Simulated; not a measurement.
# Cs2NaAlO6, BLYP: a self-consistent calculation at fixed positions

Program: an electronic-structure code (development build), plane waves with its own PAW datasets. The cell is a known structure type with other elements put in, then strained and with its atoms displaced. It was generated, and needn't be a real material.

## Input

Lengths are in Å, energies in eV and positions fractional. Keys for the starting density, mixing and convergence are left out.

```yaml
crystal:
  lattice:
    - [-0.022354, 4.272152, 4.16646]
    - [4.143293, 0.005358, 4.138748]
    - [4.180978, 4.282125, -0.032327]
  atoms:
    - { symbol: Cs, position: [0.255905, 0.258115, 0.243224] }
    - { symbol: Cs, position: [0.748572, 0.745029, 0.755868] }
    - { symbol: Na, position: [0.502526, 0.487373, 0.506942] }
    - { symbol: Al, position: [0.997279, 0.996808, 0.013677] }
    - { symbol: O, position: [0.776377, 0.225913, 0.214157] }
    - { symbol: O, position: [0.226948, 0.787376, 0.205563] }
    - { symbol: O, position: [0.21439, 0.781153, 0.773695] }
    - { symbol: O, position: [0.779047, 0.206797, 0.781912] }
    - { symbol: O, position: [0.224089, 0.229389, 0.782701] }
    - { symbol: O, position: [0.778068, 0.765393, 0.238887] }
kpoints:
  mp_grid: { grid: [4, 4, 4], shift: [0.5, 0.0, 0.5] }
magnetization:
  spin_polarized: false
scf:
  occupations: { method: fermi_dirac }
  lower_state_search: "off"
hamiltonian:
  pseudopotentials: { kind: paw }
  xc: blyp
basis:
  ecutwfc: 420
```

## Result

- Free energy: -16818.4773 eV per cell, -1681.8477 eV per atom (its zero depends on the PAW datasets)
- Energy extrapolated to zero smearing: -16818.2006 eV per cell
- Valence electrons: 66
- k-points at the start of the run: 32
- Spin: not polarised

Electrons near each atom are the smooth valence density's integral over a sphere (radii in Å: Cs 1.40, Na 1.40, Al 1.40, O 0.95). The spheres may overlap, only waves up to 11 Å⁻¹ are summed, and the values aren't ionic charges.

| Atom | Electrons |
|---|---|
| Cs 1 | 6.72 |
| Cs 2 | 6.72 |
| Na 3 | 8.52 |
| Al 4 | 4.32 |
| O 5 | 5.50 |
| O 6 | 5.49 |
| O 7 | 5.44 |
| O 8 | 5.44 |
| O 9 | 5.45 |
| O 10 | 5.46 |

Long-wave Fourier components of the smooth valence density, as its integral over the cell times exp(-iG·r), in electrons:

| h k l | d, Å | Re | Im |
|---|---|---|---|
| 0 0 1 | 4.886 | 0.21 | 0.26 |
| 1 0 0 | 4.871 | -0.88 | 0.18 |
| 1 1 1 | 4.835 | -1.08 | -0.20 |
| 0 1 0 | 4.827 | -0.96 | -0.55 |
| 1 0 1 | 4.274 | 9.86 | -0.70 |
| 0 1 1 | 4.173 | 9.78 | 0.16 |
| 1 1 0 | 4.168 | 9.53 | 0.71 |
| 1 1 2 | 2.991 | 5.47 | -2.80 |
| 0 1 -1 | 2.986 | 5.54 | -0.28 |
| 2 1 1 | 2.983 | 5.13 | 0.83 |
| 1 -1 0 | 2.981 | 5.53 | -0.99 |
| 1 0 -1 | 2.971 | 5.21 | -0.80 |
| 1 2 1 | 2.928 | 4.74 | 1.12 |
| 1 0 2 | 2.573 | -8.68 | 0.35 |

This state isn't known to be the ground state.
